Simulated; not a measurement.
# PdTe2, r2SCAN: a self-consistent calculation at fixed positions

Program: an electronic-structure code (development build), plane waves with its own PAW datasets. The cell is strained, with displaced atoms. It was generated, and needn't be a real material.

## Input

Lengths are in Å, energies in eV and positions fractional. Keys for the starting density, mixing and convergence are left out.

```yaml
crystal:
  lattice:
    - [4.016428, 0.092198, 0.131847]
    - [-1.928368, 3.595244, -0.014119]
    - [0.167528, 0.076007, 4.982088]
  atoms:
    - { symbol: Pd, position: [0.008546, 0.984809, 0.002165] }
    - { symbol: Te, position: [0.342943, 0.659868, 0.256361] }
    - { symbol: Te, position: [0.694586, 0.363491, 0.74097] }
kpoints:
  mp_grid: { grid: [5, 5, 4], shift: [0.0, 0.0, 0.0] }
magnetization:
  spin_polarized: false
scf:
  occupations: { method: fermi_dirac, width: 0.0519 }
  lower_state_search: "off"
hamiltonian:
  pseudopotentials: { kind: paw }
  xc: r2scan
basis:
  ecutwfc: 500
```

## Result

- Free energy: -20976.2414 eV per cell, -6992.0805 eV per atom (its zero depends on the PAW datasets)
- Energy extrapolated to zero smearing: -20976.2358 eV per cell
- Valence electrons: 50
- k-points at the start of the run: 51
- Spin: not polarised

Electrons near each atom are the smooth valence density's integral over a sphere (radii in Å: Pd 1.40, Te 1.40). The spheres may overlap, only waves up to 11 Å⁻¹ are summed, and the values aren't ionic charges.

| Atom | Electrons |
|---|---|
| Pd 1 | 17.46 |
| Te 2 | 14.09 |
| Te 3 | 14.08 |

Long-wave Fourier components of the smooth valence density, as the integral over the cell of the density times exp(-iG·r), in electrons:

| h k l | d, Å | Re | Im |
|---|---|---|---|
| 0 0 1 | 4.973 | 13.9 | -0.21 |
| 0 1 0 | 3.638 | 0.32 | 2.21 |
| 1 0 0 | 3.576 | 3.58 | 0.42 |
| 1 -1 0 | 3.447 | 3.36 | -1.49 |
| 1 0 1 | 3.007 | -4.58 | 1.00 |
| 0 1 1 | 2.975 | 26.9 | -0.04 |
| 0 1 -1 | 2.898 | -2.71 | 2.39 |
| 1 -1 1 | 2.892 | 27.7 | -2.44 |
| 1 0 -1 | 2.809 | 27.0 | -2.46 |
| 1 -1 -1 | 2.777 | -4.38 | -0.68 |
| 0 0 2 | 2.486 | -5.74 | -0.53 |
| 1 1 0 | 2.116 | 20.4 | -2.05 |
| 1 0 2 | 2.114 | 14.8 | -1.33 |
| 0 1 2 | 2.079 | 14.3 | 0.19 |

This state isn't known to be the ground state.
